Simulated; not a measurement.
# Br5Cd3S3Sb, HSE06: a self-consistent calculation at fixed positions

Program: an electronic-structure code (development build), plane waves with its own PAW datasets. The system is an isolated atom, molecule or cluster in a periodic box.

## Input

Lengths are in Å, energies in eV and positions fractional. Keys for the starting density, mixing and convergence are left out.

```yaml
crystal:
  lattice:
    - [11.821863, 0.0, 0.0]
    - [0.0, 15.539105, 0.0]
    - [0.0, 0.0, 16.870547]
  atoms:
    - { symbol: Br, position: [0.366968295, 0.492374309, 0.453118675] }
    - { symbol: Cd, position: [0.498613869, 0.630490976, 0.480487049] }
    - { symbol: Cd, position: [0.560583789, 0.378174726, 0.436521535] }
    - { symbol: Br, position: [0.692134583, 0.521102559, 0.474361623] }
    - { symbol: Br, position: [0.416802675, 0.234218301, 0.399132393] }
    - { symbol: S, position: [0.537453428, 0.658523004, 0.331377729] }
    - { symbol: Br, position: [0.307865417, 0.730739396, 0.48518159] }
    - { symbol: Br, position: [0.634898909, 0.765781699, 0.525984796] }
    - { symbol: S, position: [0.486628478, 0.587872677, 0.642114079] }
    - { symbol: Sb, position: [0.386903839, 0.435526052, 0.674330997] }
    - { symbol: Cd, position: [0.37806226, 0.666176408, 0.215733535] }
    - { symbol: S, position: [0.532721709, 0.427781492, 0.784266465] }
kpoints:
  mp_grid: { grid: [1, 1, 1], shift: [0, 0, 0] }
magnetization:
  spin_polarized: false
scf:
  occupations: { method: gaussian, width: 0.0141 }
hamiltonian:
  pseudopotentials: { kind: paw }
  xc: hse06
basis:
  ecutwfc: 420
```

## Result

- Free energy: -47891.6423 eV per cell, -3990.9702 eV per atom (its zero depends on the PAW datasets)
- Valence electrons: 128
- k-points at the start of the run: 1
- Spin: not polarised

Electrons near each atom are the smooth valence density's integral over a sphere (radii in Å: Br 1.40, Cd 1.40, S 1.32, Sb 1.40). The spheres may overlap, only waves up to 11 Å⁻¹ are summed, and the values aren't ionic charges.

| Atom | Electrons |
|---|---|
| Br 1 | 6.04 |
| Cd 2 | 18.59 |
| Cd 3 | 18.38 |
| Br 4 | 5.99 |
| Br 5 | 5.95 |
| S 6 | 4.96 |
| Br 7 | 5.95 |
| Br 8 | 5.92 |
| S 9 | 4.89 |
| Sb 10 | 12.73 |
| Cd 11 | 18.43 |
| S 12 | 4.96 |

Long-wave Fourier components of the smooth valence density, as its integral over the cell times exp(-iG·r), in electrons:

| h k l | d, Å | Re | Im |
|---|---|---|---|
| 0 0 1 | 16.870 | -78.1 | -17.6 |
| 0 1 0 | 15.539 | -76.8 | 24.8 |
| 1 0 0 | 11.822 | -98.1 | -16.7 |
| 0 1 1 | 11.430 | 63.0 | -7.52 |
| 0 1 -1 | 11.430 | 28.2 | -10.6 |
| 1 0 1 | 9.681 | 54.1 | 10.4 |
| 1 0 -1 | 9.681 | 64.9 | -15.0 |
| 1 1 0 | 9.409 | 69.4 | -7.26 |
| 1 -1 0 | 9.409 | 51.2 | 23.5 |
| 0 0 2 | 8.435 | 22.9 | 11.9 |
| 1 1 1 | 8.217 | -48.1 | -6.35 |
| 1 1 -1 | 8.217 | -19.1 | 20.5 |
| 1 -1 1 | 8.217 | -28.3 | 10.7 |
| 1 -1 -1 | 8.217 | -47.6 | -15.4 |

This state isn't known to be the ground state.
